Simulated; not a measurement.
# Nd2Rh4, PBE: a self-consistent calculation at fixed positions

Program: an electronic-structure code (development build), plane waves with its own PAW datasets. The cell is strained, with displaced atoms. It was generated, and needn't be a real material.

## Input

Lengths are in Å, energies in eV and positions fractional. Keys for the starting density, mixing and convergence are left out.

```yaml
crystal:
  lattice:
    - [-0.064216, 3.786831, 3.554393]
    - [3.668582, -0.192901, 3.683079]
    - [3.671201, 3.918136, -0.19552]
  atoms:
    - { symbol: Nd, position: [0.019018, 0.973005, 0.017375] }
    - { symbol: Nd, position: [0.284707, 0.224175, 0.223991] }
    - { symbol: Rh, position: [0.607081, 0.638356, 0.66982] }
    - { symbol: Rh, position: [0.106664, 0.617704, 0.670209] }
    - { symbol: Rh, position: [0.644399, 0.660309, 0.154058] }
    - { symbol: Rh, position: [0.656382, 0.184783, 0.628388] }
kpoints:
  mp_grid: { grid: [4, 4, 4], shift: [0.0, 0.5, 0.5] }
magnetization:
  spin_polarized: false
scf:
  occupations: { method: fermi_dirac }
  lower_state_search: "off"
hamiltonian:
  pseudopotentials: { kind: paw }
  xc: pbe
basis:
  ecutwfc: 420
```

## Result

- Free energy: -40273.7407 eV per cell, -6712.2901 eV per atom (its zero depends on the PAW datasets)
- Energy extrapolated to zero smearing: -40273.2526 eV per cell
- Valence electrons: 96
- k-points at the start of the run: 32
- Spin: not polarised

Electrons near each atom are the smooth valence density's integral over a sphere (radii in Å: Nd 1.40, Rh 1.40). The spheres may overlap, only waves up to 11 Å⁻¹ are summed, and the values aren't ionic charges.

| Atom | Electrons |
|---|---|
| Nd 1 | 11.75 |
| Nd 2 | 11.74 |
| Rh 3 | 16.50 |
| Rh 4 | 16.39 |
| Rh 5 | 16.44 |
| Rh 6 | 16.43 |

Long-wave Fourier components of the smooth valence density, as the integral over the cell of the density times exp(-iG·r), in electrons:

| h k l | d, Å | Re | Im |
|---|---|---|---|
| 0 0 1 | 4.492 | -3.72 | 12.1 |
| 0 1 0 | 4.482 | -9.72 | 10.9 |
| 1 0 0 | 4.296 | -8.46 | 11.5 |
| 1 1 1 | 4.197 | -16.8 | 1.26 |
| 1 0 1 | 3.938 | 0.86 | -1.79 |
| 1 1 0 | 3.706 | 0.91 | -0.53 |
| 0 1 1 | 3.701 | 2.75 | -2.97 |
| 0 1 -1 | 2.821 | 11.6 | 10.9 |
| 1 -1 0 | 2.720 | 10.6 | -3.28 |
| 1 1 2 | 2.674 | 11.9 | 2.46 |
| 1 0 -1 | 2.644 | 10.3 | -4.40 |
| 1 2 1 | 2.594 | 12.3 | 5.78 |
| 2 1 1 | 2.591 | 5.74 | -12.4 |
| 1 -1 1 | 2.413 | 15.0 | -18.7 |

This state isn't known to be the ground state. Spin polarisation was switched off, and a magnetic state may lie much lower.
